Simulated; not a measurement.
# Ni2As4, r2SCAN: a self-consistent calculation at fixed positions

Program: an electronic-structure code (development build), plane waves with its own PAW datasets. The cell is a known structure type with other elements put in, at an estimated volume. It was generated, and needn't be a real material.

## Input

Lengths are in Å, energies in eV and positions fractional. Keys for the starting density, mixing and convergence are left out.

```yaml
crystal:
  lattice:
    - [5.360849, 0.0, 0.0]
    - [0.0, 6.008622, 0.0]
    - [0.0, 0.0, 2.938596]
  atoms:
    - { symbol: Ni, position: [0.0, 0.0, 0.0] }
    - { symbol: Ni, position: [0.5, 0.5, 0.5] }
    - { symbol: As, position: [0.1882, 0.3552, 0.0] }
    - { symbol: As, position: [0.8118, 0.6448, 0.0] }
    - { symbol: As, position: [0.6882, 0.1448, 0.5] }
    - { symbol: As, position: [0.3118, 0.8552, 0.5] }
kpoints:
  mp_grid: { grid: [4, 3, 6], shift: [0.0, 0.0, 0.0] }
magnetization:
  spin_polarized: false
scf:
  occupations: { method: tetrahedron }
  lower_state_search: "off"
hamiltonian:
  pseudopotentials: { kind: paw }
  xc: r2scan
basis:
  ecutwfc: 500
```

## Result

- Free energy: -31149.7683 eV per cell, -5191.6281 eV per atom (its zero depends on the PAW datasets)
- Valence electrons: 96
- k-points at the start of the run: 24
- Spin: not polarised

Electrons near each atom are the smooth valence density's integral over a sphere (radii in Å: Ni 1.38, As 1.40). The spheres may overlap, only waves up to 11 Å⁻¹ are summed, and the values aren't ionic charges.

| Atom | Electrons |
|---|---|
| Ni 1 | 18.14 |
| Ni 2 | 18.14 |
| As 3 | 14.12 |
| As 4 | 14.12 |
| As 5 | 14.12 |
| As 6 | 14.12 |

Long-wave Fourier components of the smooth valence density, as its integral over the cell times exp(-iG·r), in electrons:

| h k l | d, Å | Re | Im |
|---|---|---|---|
| 1 1 0 | 4.000 | 19.6 | 0.00 |
| 1 -1 0 | 4.000 | 19.6 | 0.00 |
| 0 2 0 | 3.004 | 17.4 | 0.00 |
| 2 0 0 | 2.680 | -0.74 | 0.00 |
| 0 1 1 | 2.640 | 2.98 | 0.00 |
| 0 1 -1 | 2.640 | 2.98 | 0.00 |
| 1 2 0 | 2.621 | 32.6 | 0.00 |
| 1 -2 0 | 2.621 | -32.6 | 0.00 |
| 1 0 1 | 2.577 | 38.8 | 0.00 |
| 1 0 -1 | 2.577 | 38.8 | 0.00 |
| 2 1 0 | 2.448 | -19.1 | 0.00 |
| 2 -1 0 | 2.448 | 19.1 | 0.00 |
| 1 1 1 | 2.368 | -24.5 | 0.00 |
| 1 1 -1 | 2.368 | -24.5 | 0.00 |

This state isn't known to be the ground state.
